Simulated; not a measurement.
# Sr2S2, PBE: a self-consistent calculation at fixed positions

Program: an electronic-structure code (development build), plane waves with its own PAW datasets. The cell is a known structure type with other elements put in, then strained and with its atoms displaced. It was generated, and needn't be a real material.

## Input

Lengths are in Å, energies in eV and positions fractional. Keys for the starting density, mixing and convergence are left out.

```yaml
crystal:
  lattice:
    - [4.188615, -0.016066, -0.056861]
    - [-0.016066, 3.886538, -0.000207]
    - [-0.101069, -0.000368, 7.036375]
  atoms:
    - { symbol: Sr, position: [0.975606, 0.514531, 0.186339] }
    - { symbol: Sr, position: [0.524753, 0.013167, 0.814813] }
    - { symbol: S, position: [0.023159, 0.512038, 0.702724] }
    - { symbol: S, position: [0.507476, 0.993396, 0.31851] }
kpoints:
  mp_grid: { grid: [4, 5, 3], shift: [0.0, 0.0, 0.0] }
magnetization:
  spin_polarized: false
scf:
  occupations: { method: fermi_dirac, width: 0.1186 }
  lower_state_search: "off"
hamiltonian:
  pseudopotentials: { kind: paw }
  xc: pbe
basis:
  ecutwfc: 420
```

## Result

- Free energy: -8899.1159 eV per cell, -2224.7790 eV per atom (its zero depends on the PAW datasets)
- Energy extrapolated to zero smearing: -8899.1157 eV per cell
- Valence electrons: 32
- k-points at the start of the run: 31
- Spin: not polarised

Electrons near each atom are the smooth valence density's integral over a sphere (radii in Å: Sr 1.40, S 1.32). The spheres may overlap, only waves up to 11 Å⁻¹ are summed, and the values aren't ionic charges.

| Atom | Electrons |
|---|---|
| Sr 1 | 8.04 |
| Sr 2 | 8.05 |
| S 3 | 5.29 |
| S 4 | 5.27 |

Long-wave Fourier components of the smooth valence density, as the integral over the cell of the density times exp(-iG·r), in electrons:

| h k l | d, Å | Re | Im |
|---|---|---|---|
| 0 0 1 | 7.034 | 2.64 | 0.23 |
| 1 0 0 | 4.187 | -0.03 | 1.53 |
| 0 1 0 | 3.886 | 0.01 | 0.51 |
| 1 0 -1 | 3.643 | -0.23 | 4.28 |
| 1 0 1 | 3.555 | 1.05 | -2.79 |
| 0 0 2 | 3.517 | -12.9 | 0.77 |
| 0 1 -1 | 3.402 | -1.12 | -3.68 |
| 0 1 1 | 3.401 | 0.36 | 3.47 |
| 1 -1 0 | 2.860 | -13.4 | -0.34 |
| 1 1 0 | 2.837 | -13.2 | 1.30 |
| 1 0 -2 | 2.731 | -0.13 | 8.01 |
| 1 -1 -1 | 2.667 | -0.72 | -0.18 |
| 1 0 2 | 2.657 | -0.62 | -8.99 |
| 1 1 -1 | 2.649 | -0.34 | 0.10 |

This state isn't known to be the ground state.
